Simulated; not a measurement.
# Pu2Pd6, r2SCAN: a self-consistent calculation at fixed positions

Program: an electronic-structure code (development build), plane waves with its own PAW datasets. The cell matches entry 1523567 of the Crystallography Open Database, at 1.016 times its volume per atom.

## Input

Lengths are in Å, energies in eV and positions fractional. Keys for the starting density, mixing and convergence are left out.

```yaml
crystal:
  lattice:
    - [4.11631932, 0.0, 4.11631932]
    - [0.0, 4.11631932, 0.0]
    - [4.11631932, 0.0, -4.11631932]
  atoms:
    - { symbol: Pu, position: [0.0, 0.0, 0.0], spin: 5.0 }
    - { symbol: Pu, position: [0.5, 0.0, 0.5], spin: 5.0 }
    - { symbol: Pd, position: [0.25, 0.5, 0.75], spin: 1.0 }
    - { symbol: Pd, position: [0.75, 0.5, 0.25], spin: 1.0 }
    - { symbol: Pd, position: [0.0, 0.0, 0.5], spin: 1.0 }
    - { symbol: Pd, position: [0.5, 0.0, 0.0], spin: 1.0 }
    - { symbol: Pd, position: [0.25, 0.5, 0.25], spin: 1.0 }
    - { symbol: Pd, position: [0.75, 0.5, 0.75], spin: 1.0 }
kpoints:
  mp_grid: { grid: [3, 5, 3], shift: [0.0, 0.5, 0.0] }
magnetization:
  spin_polarized: true
scf:
  occupations: { method: gaussian, width: 0.0494 }
hamiltonian:
  pseudopotentials: { kind: paw }
  xc: r2scan
basis:
  ecutwfc: 500
```

## Result

- Free energy: -72077.2995 eV per cell, -9009.6624 eV per atom (its zero depends on the PAW datasets)
- Energy extrapolated to zero smearing: -72077.2928 eV per cell
- Valence electrons: 140
- k-points at the start of the run: 23 (the crystal's symmetry wasn't imposed)
- Spin: collinear
- Total spin moment of the cell: about 9.2 μB

Electrons near each atom are the smooth valence density's integral over a sphere (radii in Å: Pu 1.40, Pd 1.40). The spheres may overlap, only waves up to 11 Å⁻¹ are summed, and the values aren't ionic charges. The spin moments are the program's own, from other spheres that don't overlap.

| Atom | Electrons | Spin moment, μB |
|---|---|---|
| Pu 1 | 13.33 | 4.43 |
| Pu 2 | 13.34 | 4.46 |
| Pd 3 | 17.42 | -0.04 |
| Pd 4 | 17.42 | -0.04 |
| Pd 5 | 17.42 | -0.03 |
| Pd 6 | 17.41 | -0.04 |
| Pd 7 | 17.42 | -0.03 |
| Pd 8 | 17.42 | -0.03 |

Long-wave Fourier components of the smooth valence density, as the integral over the cell of the density times exp(-iG·r), in electrons:

| h k l | d, Å | Re | Im |
|---|---|---|---|
| 0 1 0 | 4.116 | -7.85 | 0.00 |
| 1 0 1 | 4.116 | -7.87 | 0.00 |
| 1 0 -1 | 4.116 | -7.89 | 0.00 |
| 1 1 0 | 3.361 | -0.02 | 0.00 |
| 1 -1 0 | 3.361 | -0.02 | 0.00 |
| 0 0 2 | 2.911 | -8.58 | 0.00 |
| 1 1 1 | 2.911 | -8.55 | 0.00 |
| 1 1 -1 | 2.911 | -8.60 | 0.00 |
| 1 -1 1 | 2.911 | -8.55 | 0.00 |
| 1 -1 -1 | 2.911 | -8.60 | 0.00 |
| 2 0 0 | 2.911 | -8.63 | 0.00 |
| 1 0 2 | 2.603 | 0.02 | 0.00 |
| 1 0 -2 | 2.603 | 0.04 | 0.00 |
| 0 1 2 | 2.377 | 66.0 | 0.00 |

A later search on this cell and these settings reached a lower state, so the state above isn't the ground state. An open f shell has many self-consistent states, and a run often ends in a higher one.
